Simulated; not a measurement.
# Sb, a composed functional: a self-consistent calculation at fixed positions

Program: an electronic-structure code (development build), plane waves with its own PAW datasets. The system is an isolated atom, molecule or cluster in a periodic box.

## Input

Lengths are in Å, energies in eV and positions fractional. Keys for the starting density, mixing and convergence are left out.

```yaml
crystal:
  lattice:
    - [11.624937, 0.0, 0.0]
    - [0.0, 10.643341, 0.0]
    - [0.0, 0.0, 9.197521]
  atoms:
    - { symbol: Sb, position: [0.485238, 0.850766, 0.913708] }
kpoints:
  mp_grid: { grid: [1, 1, 1], shift: [0.0, 0.0, 0.0] }
magnetization:
  spin_polarized: false
scf:
  occupations: { method: fermi_dirac, width: 0.0455 }
  lower_state_search: "off"
hamiltonian:
  pseudopotentials: { kind: paw }
  xc: { exchange: r2scan, correlation: pbe }
basis:
  ecutwfc: 500
```

## Result

- Free energy: -6494.0593 eV per cell, -6494.0593 eV per atom (its zero depends on the PAW datasets)
- Energy extrapolated to zero smearing: -6493.9647 eV per cell
- Valence electrons: 15
- k-points at the start of the run: 1
- Spin: not polarised

Electrons near each atom are the smooth valence density's integral over a sphere (radii in Å: Sb 1.40). The spheres may overlap, only waves up to 11 Å⁻¹ are summed, and the values aren't ionic charges.

| Atom | Electrons |
|---|---|
| Sb 1 | 12.77 |

Long-wave Fourier components of the smooth valence density, as its integral over the cell times exp(-iG·r), in electrons:

| h k l | d, Å | Re | Im |
|---|---|---|---|
| 1 0 0 | 11.625 | -14.3 | -1.33 |
| 0 1 0 | 10.643 | 8.40 | 11.4 |
| 0 0 1 | 9.197 | 11.9 | 7.20 |
| 1 1 0 | 7.850 | -6.99 | -11.7 |
| 1 -1 0 | 7.850 | -9.02 | 10.2 |
| 1 0 1 | 7.213 | -10.8 | -7.92 |
| 1 0 -1 | 7.213 | -12.0 | 5.81 |
| 0 1 1 | 6.959 | 1.20 | 13.2 |
| 0 1 -1 | 6.959 | 12.2 | 5.11 |
| 1 1 1 | 5.971 | 0.02 | -12.7 |
| 1 1 -1 | 5.971 | -11.2 | -5.97 |
| 1 -1 1 | 5.971 | -12.1 | 3.79 |
| 1 -1 -1 | 5.971 | -2.32 | 12.5 |
| 2 0 0 | 5.812 | 12.4 | 2.33 |

This state isn't known to be the ground state.
